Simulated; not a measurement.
# Sc2Al2Si2C2, r2SCAN: a self-consistent calculation at fixed positions

Program: an electronic-structure code (development build), plane waves with its own PAW datasets. The cell is a known structure type with other elements put in, at an estimated volume. It was generated, and needn't be a real material.

## Input

Lengths are in Å, energies in eV and positions fractional. Keys for the starting density, mixing and convergence are left out.

```yaml
crystal:
  lattice:
    - [1.728961, 2.994642, 0.0]
    - [-1.728961, 2.994642, 0.0]
    - [0.0, -1.996428, 10.648467]
  atoms:
    - { symbol: Sc, position: [0.0, 0.0, 0.0] }
    - { symbol: Sc, position: [0.5, 0.5, 0.5] }
    - { symbol: Al, position: [0.73919, 0.73919, 0.21757] }
    - { symbol: Al, position: [0.26081, 0.26081, 0.78243] }
    - { symbol: Si, position: [0.19972, 0.19972, 0.59916] }
    - { symbol: Si, position: [0.80028, 0.80028, 0.40084] }
    - { symbol: C, position: [0.61816, 0.61816, 0.85448] }
    - { symbol: C, position: [0.38184, 0.38184, 0.14552] }
kpoints:
  mp_grid: { grid: [6, 6, 2], shift: [0.5, 0.5, 0.0] }
magnetization:
  spin_polarized: false
scf:
  occupations: { method: fermi_dirac, width: 0.0349 }
  lower_state_search: "off"
hamiltonian:
  pseudopotentials: { kind: paw }
  xc: r2scan
basis:
  ecutwfc: 500
```

## Result

- Free energy: -7135.4371 eV per cell, -891.9296 eV per atom (its zero depends on the PAW datasets)
- Energy extrapolated to zero smearing: -7135.4312 eV per cell
- Valence electrons: 44
- k-points at the start of the run: 24
- Spin: not polarised

Electrons near each atom are the smooth valence density's integral over a sphere (radii in Å: Sc 1.40, Al 1.40, Si 1.40, C 1.06). The spheres may overlap, only waves up to 11 Å⁻¹ are summed, and the values aren't ionic charges.

| Atom | Electrons |
|---|---|
| Sc 1 | 9.50 |
| Sc 2 | 10.99 |
| Al 3 | 2.80 |
| Al 4 | 2.80 |
| Si 5 | 4.15 |
| Si 6 | 4.15 |
| C 7 | 3.71 |
| C 8 | 3.71 |

Long-wave Fourier components of the smooth valence density, as its integral over the cell times exp(-iG·r), in electrons:

| h k l | d, Å | Re | Im |
|---|---|---|---|
| 0 0 1 | 10.649 | -0.19 | 0.00 |
| 0 0 2 | 5.324 | 14.6 | 0.00 |
| 0 0 3 | 3.550 | -5.53 | 0.00 |
| 0 1 0 | 2.982 | -3.14 | 0.00 |
| 1 0 0 | 2.982 | -3.14 | 0.00 |
| 1 1 -1 | 2.982 | -3.14 | 0.00 |
| 0 1 -1 | 2.943 | 10.2 | 0.00 |
| 1 1 0 | 2.943 | 10.2 | 0.00 |
| 1 0 -1 | 2.943 | 10.2 | 0.00 |
| 0 1 1 | 2.804 | 8.83 | 0.00 |
| 1 0 1 | 2.804 | 8.83 | 0.00 |
| 1 1 -2 | 2.804 | 8.83 | 0.00 |
| 0 1 -2 | 2.712 | 5.03 | 0.00 |
| 1 0 -2 | 2.712 | 5.03 | 0.00 |

This state isn't known to be the ground state.
